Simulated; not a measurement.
# Pt2CdSr2, r2SCAN: a self-consistent calculation at fixed positions

Program: an electronic-structure code (development build), plane waves with its own PAW datasets. The cell is strained, with displaced atoms. It was generated, and needn't be a real material.

## Input

Lengths are in Å, energies in eV and positions fractional. Keys for the starting density, mixing and convergence are left out.

```yaml
crystal:
  lattice:
    - [-2.341338, 3.036848, 4.438291]
    - [4.522051, -0.015781, -0.069521]
    - [2.320796, 3.175865, -4.538292]
  atoms:
    - { symbol: Pt, position: [0.728799, 0.499448, 0.740621] }
    - { symbol: Pt, position: [0.300331, 0.482498, 0.266026] }
    - { symbol: Cd, position: [0.982769, 0.976448, 0.018754] }
    - { symbol: Sr, position: [0.698301, 0.218474, 0.316193] }
    - { symbol: Sr, position: [0.305166, 0.842902, 0.705257] }
kpoints:
  mp_grid: { grid: [4, 5, 4], shift: [0.0, 0.0, 0.0] }
magnetization:
  spin_polarized: false
scf:
  occupations: { method: methfessel_paxton, width: 0.1509 }
  lower_state_search: "off"
hamiltonian:
  pseudopotentials: { kind: paw }
  xc: r2scan
basis:
  ecutwfc: 500
```

## Result

- Free energy: -40455.6040 eV per cell, -8091.1208 eV per atom (its zero depends on the PAW datasets)
- Energy extrapolated to zero smearing: -40455.6021 eV per cell
- Valence electrons: 76
- k-points at the start of the run: 42
- Spin: not polarised

Electrons near each atom are the smooth valence density's integral over a sphere (radii in Å: Pt 1.40, Cd 1.40, Sr 1.40). The spheres may overlap, only waves up to 11 Å⁻¹ are summed, and the values aren't ionic charges.

| Atom | Electrons |
|---|---|
| Pt 1 | 16.98 |
| Pt 2 | 16.98 |
| Cd 3 | 18.83 |
| Sr 4 | 8.11 |
| Sr 5 | 8.09 |

Long-wave Fourier components of the smooth valence density, as its integral over the cell times exp(-iG·r), in electrons:

| h k l | d, Å | Re | Im |
|---|---|---|---|
| 0 0 1 | 5.175 | 9.73 | -1.67 |
| 1 0 0 | 5.014 | 5.54 | 2.54 |
| 1 0 -1 | 4.450 | 34.0 | 1.10 |
| 1 -1 -1 | 4.082 | -7.26 | 5.59 |
| 0 1 0 | 3.980 | -6.79 | -0.10 |
| 1 -1 0 | 3.668 | 10.9 | -3.70 |
| 0 1 1 | 3.642 | 4.76 | 3.38 |
| 1 0 1 | 3.105 | 2.01 | 1.53 |
| 1 -1 -2 | 2.882 | 17.1 | 5.00 |
| 2 -1 -1 | 2.838 | 27.8 | 2.19 |
| 0 1 -1 | 2.823 | 21.5 | 2.85 |
| 1 1 0 | 2.758 | 21.8 | 1.88 |
| 1 0 -2 | 2.713 | 20.0 | 5.01 |
| 2 0 -1 | 2.643 | 11.5 | 5.42 |

This state isn't known to be the ground state.
